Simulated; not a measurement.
# C4Si2N2, r2SCAN: a self-consistent calculation at fixed positions

Program: an electronic-structure code (development build), plane waves with its own PAW datasets. The cell is a known structure type with other elements put in, at an estimated volume. It was generated, and needn't be a real material.

## Input

Lengths are in Å, energies in eV and positions fractional. Keys for the starting density, mixing and convergence are left out.

```yaml
crystal:
  lattice:
    - [3.886368, 0.0, 0.0]
    - [0.0, 3.935582, 0.0]
    - [0.0, 0.0, 3.885493]
  atoms:
    - { symbol: C, position: [0.5, 0.255, 0.25] }
    - { symbol: C, position: [0.5, 0.745, 0.75] }
    - { symbol: Si, position: [0.0, 0.748, 0.25] }
    - { symbol: Si, position: [0.0, 0.252, 0.75] }
    - { symbol: "N", position: [0.258, 0.0, 0.0] }
    - { symbol: "N", position: [0.742, 0.0, 0.5] }
    - { symbol: C, position: [0.742, 0.5, 0.0] }
    - { symbol: C, position: [0.258, 0.5, 0.5] }
kpoints:
  mp_grid: { grid: [5, 5, 5], shift: [0.0, 0.0, 0.0] }
magnetization:
  spin_polarized: false
scf:
  occupations: { method: fermi_dirac }
  lower_state_search: "off"
hamiltonian:
  pseudopotentials: { kind: paw }
  xc: r2scan
basis:
  ecutwfc: 500
```

## Result

- Free energy: -3046.5392 eV per cell, -380.8174 eV per atom (its zero depends on the PAW datasets)
- Energy extrapolated to zero smearing: -3046.5032 eV per cell
- Valence electrons: 34
- k-points at the start of the run: 27
- Spin: not polarised

Electrons near each atom are the smooth valence density's integral over a sphere (radii in Å: C 1.06, Si 1.40, N 1.02). The spheres may overlap, only waves up to 11 Å⁻¹ are summed, and the values aren't ionic charges.

| Atom | Electrons |
|---|---|
| C 1 | 3.99 |
| C 2 | 3.99 |
| Si 3 | 6.14 |
| Si 4 | 6.14 |
| N 5 | 5.36 |
| N 6 | 5.36 |
| C 7 | 4.55 |
| C 8 | 4.55 |

Long-wave Fourier components of the smooth valence density, as its integral over the cell times exp(-iG·r), in electrons:

| h k l | d, Å | Re | Im |
|---|---|---|---|
| 0 1 0 | 3.936 | 1.56 | 0.00 |
| 1 0 0 | 3.886 | -2.46 | 0.00 |
| 1 1 0 | 2.765 | -0.07 | 0.00 |
| 1 -1 0 | 2.765 | -0.07 | 0.00 |
| 0 1 1 | 2.765 | -2.23 | 0.00 |
| 0 1 -1 | 2.765 | 2.23 | 0.00 |
| 1 0 1 | 2.748 | 0.00 | -1.81 |
| 1 0 -1 | 2.748 | 0.00 | -1.81 |
| 1 1 1 | 2.253 | 3.61 | -8.54 |
| 1 1 -1 | 2.253 | -3.61 | -8.54 |
| 1 -1 1 | 2.253 | -3.61 | -8.54 |
| 1 -1 -1 | 2.253 | 3.61 | -8.54 |
| 0 2 0 | 1.968 | 4.29 | 0.00 |
| 2 0 0 | 1.943 | -4.28 | 0.00 |

This state isn't known to be the ground state.
